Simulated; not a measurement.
# N3La, HSE06 with spin-orbit coupling: a self-consistent calculation at fixed positions

Program: an electronic-structure code (development build), plane waves with its own PAW datasets. The cell is a known structure type with other elements put in, then strained and with its atoms displaced. It was generated, and needn't be a real material.

## Input

Lengths are in Å, energies in eV and positions fractional. Keys for the starting density, mixing and convergence are left out.

```yaml
crystal:
  lattice:
    - [3.751442, -0.022473, -0.017835]
    - [-0.022473, 3.662871, 0.031679]
    - [-0.017835, 0.031679, 3.730354]
  atoms:
    - { symbol: "N", position: [0.005944, 0.50148, 0.497999] }
    - { symbol: "N", position: [0.530592, 0.011754, 0.510341] }
    - { symbol: "N", position: [0.491914, 0.533665, 0.994277] }
    - { symbol: La, position: [0.991705, 0.026592, 0.992991] }
kpoints:
  mp_grid: { grid: [3, 3, 3], shift: [0, 0, 0] }
magnetization:
  noncollinear: true
  spin_orbit: true
scf:
  occupations: { method: fermi_dirac }
hamiltonian:
  pseudopotentials: { kind: paw_fr }
  xc: hse06
basis:
  ecutwfc: 420
```

## Result

The hybrid ran on the mesh above. Its free energy and density were then corrected to a 5×5×5 mesh, by adding the change that a PBE run showed between the two meshes.

- Free energy: -7397.3008 eV per cell, -1849.3252 eV per atom (its zero depends on the PAW datasets)
- Valence electrons: 26
- k-points at the start of the run: 14
- Spin: spinor wavefunctions, with every site's spin moment under 0.01 μB

Electrons near each atom are the smooth valence density's integral over a sphere (radii in Å: N 1.02, La 1.40). The spheres may overlap, only waves up to 11 Å⁻¹ are summed, and the values aren't ionic charges.

| Atom | Electrons |
|---|---|
| N 1 | 4.38 |
| N 2 | 4.35 |
| N 3 | 4.37 |
| La 4 | 8.30 |

Long-wave Fourier components of the smooth valence density, as its integral over the cell times exp(-iG·r), in electrons:

| h k l | d, Å | Re | Im |
|---|---|---|---|
| 1 0 0 | 3.751 | 1.90 | 0.69 |
| 0 0 1 | 3.730 | 1.80 | 0.58 |
| 0 1 0 | 3.662 | 1.65 | -0.35 |
| 1 0 -1 | 2.657 | 0.21 | -0.24 |
| 1 -1 0 | 2.636 | 0.02 | 1.85 |
| 0 1 1 | 2.636 | 0.23 | 0.54 |
| 1 0 1 | 2.633 | 0.06 | -0.60 |
| 1 1 0 | 2.605 | 0.15 | 0.09 |
| 0 1 -1 | 2.591 | 0.09 | 0.04 |
| 1 -1 -1 | 2.172 | 8.47 | 0.62 |
| 1 1 1 | 2.141 | 8.17 | -1.19 |
| 1 -1 1 | 2.134 | 8.06 | 0.66 |
| 1 1 -1 | 2.130 | 8.14 | -1.26 |
| 2 0 0 | 1.876 | 5.97 | -0.49 |

This state isn't known to be the ground state.
